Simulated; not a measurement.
# Co2O6BaPr, PBE: a self-consistent calculation at fixed positions

Program: an electronic-structure code (development build), plane waves with its own PAW datasets. The cell is disordered. It was generated, and needn't be a real material.

## Input

Lengths are in Å, energies in eV and positions fractional. Keys for the starting density, mixing and convergence are left out.

```yaml
crystal:
  lattice:
    - [4.6364, 0.920495, 0.165681]
    - [0.381948, 4.754587, -1.000228]
    - [-0.495853, 0.338701, 5.812741]
  atoms:
    - { symbol: Co, position: [0.834257, 0.667629, 0.058404] }
    - { symbol: Co, position: [0.726931, 0.119638, 0.337232] }
    - { symbol: O, position: [0.552751, 0.865183, 0.702394] }
    - { symbol: O, position: [0.262789, 0.841661, 0.46141] }
    - { symbol: O, position: [0.876768, 0.995701, 0.693213] }
    - { symbol: O, position: [0.599442, 0.757747, 0.355934] }
    - { symbol: Ba, position: [0.187796, 0.392744, 0.606842] }
    - { symbol: Pr, position: [0.241963, 0.013527, 0.059511] }
    - { symbol: O, position: [0.658203, 0.529893, 0.755305] }
    - { symbol: O, position: [0.39234, 0.507537, 0.240796] }
kpoints:
  mp_grid: { grid: [4, 4, 3], shift: [0.5, 0.0, 0.5] }
magnetization:
  spin_polarized: false
scf:
  occupations: { method: cold, width: 0.0163 }
  lower_state_search: "off"
hamiltonian:
  pseudopotentials: { kind: paw }
  xc: pbe
basis:
  ecutwfc: 420
```

## Result

- Free energy: -26525.3549 eV per cell, -2652.5355 eV per atom (its zero depends on the PAW datasets)
- Energy extrapolated to zero smearing: -26525.3548 eV per cell
- Valence electrons: 93
- k-points at the start of the run: 24
- Spin: not polarised

Electrons near each atom are the smooth valence density's integral over a sphere (radii in Å: Co 1.39, O 0.95, Ba 1.40, Pr 1.40). The spheres may overlap, only waves up to 11 Å⁻¹ are summed, and the values aren't ionic charges.

| Atom | Electrons |
|---|---|
| Co 1 | 16.59 |
| Co 2 | 16.52 |
| O 3 | 5.45 |
| O 4 | 5.51 |
| O 5 | 5.43 |
| O 6 | 5.54 |
| Ba 7 | 7.55 |
| Pr 8 | 10.43 |
| O 9 | 5.52 |
| O 10 | 5.49 |

Long-wave Fourier components of the smooth valence density, as its integral over the cell times exp(-iG·r), in electrons:

| h k l | d, Å | Re | Im |
|---|---|---|---|
| 0 0 1 | 5.774 | -1.73 | -13.2 |
| 0 1 0 | 4.654 | 8.87 | 13.1 |
| 1 0 0 | 4.568 | -4.58 | 17.4 |
| 0 1 -1 | 3.922 | -6.03 | 14.6 |
| 1 1 0 | 3.782 | -4.50 | -0.50 |
| 1 0 1 | 3.588 | 14.0 | 5.59 |
| 1 0 -1 | 3.577 | 3.75 | -1.27 |
| 0 1 1 | 3.384 | -9.72 | 5.60 |
| 1 1 -1 | 3.352 | -23.5 | -3.39 |
| 1 1 1 | 3.004 | -6.33 | -12.1 |
| 1 -1 0 | 2.908 | 4.45 | 2.87 |
| 0 0 2 | 2.887 | -4.27 | -3.56 |
| 1 -1 1 | 2.703 | 13.1 | -15.9 |
| 0 1 -2 | 2.636 | -9.35 | 1.58 |

This state isn't known to be the ground state.
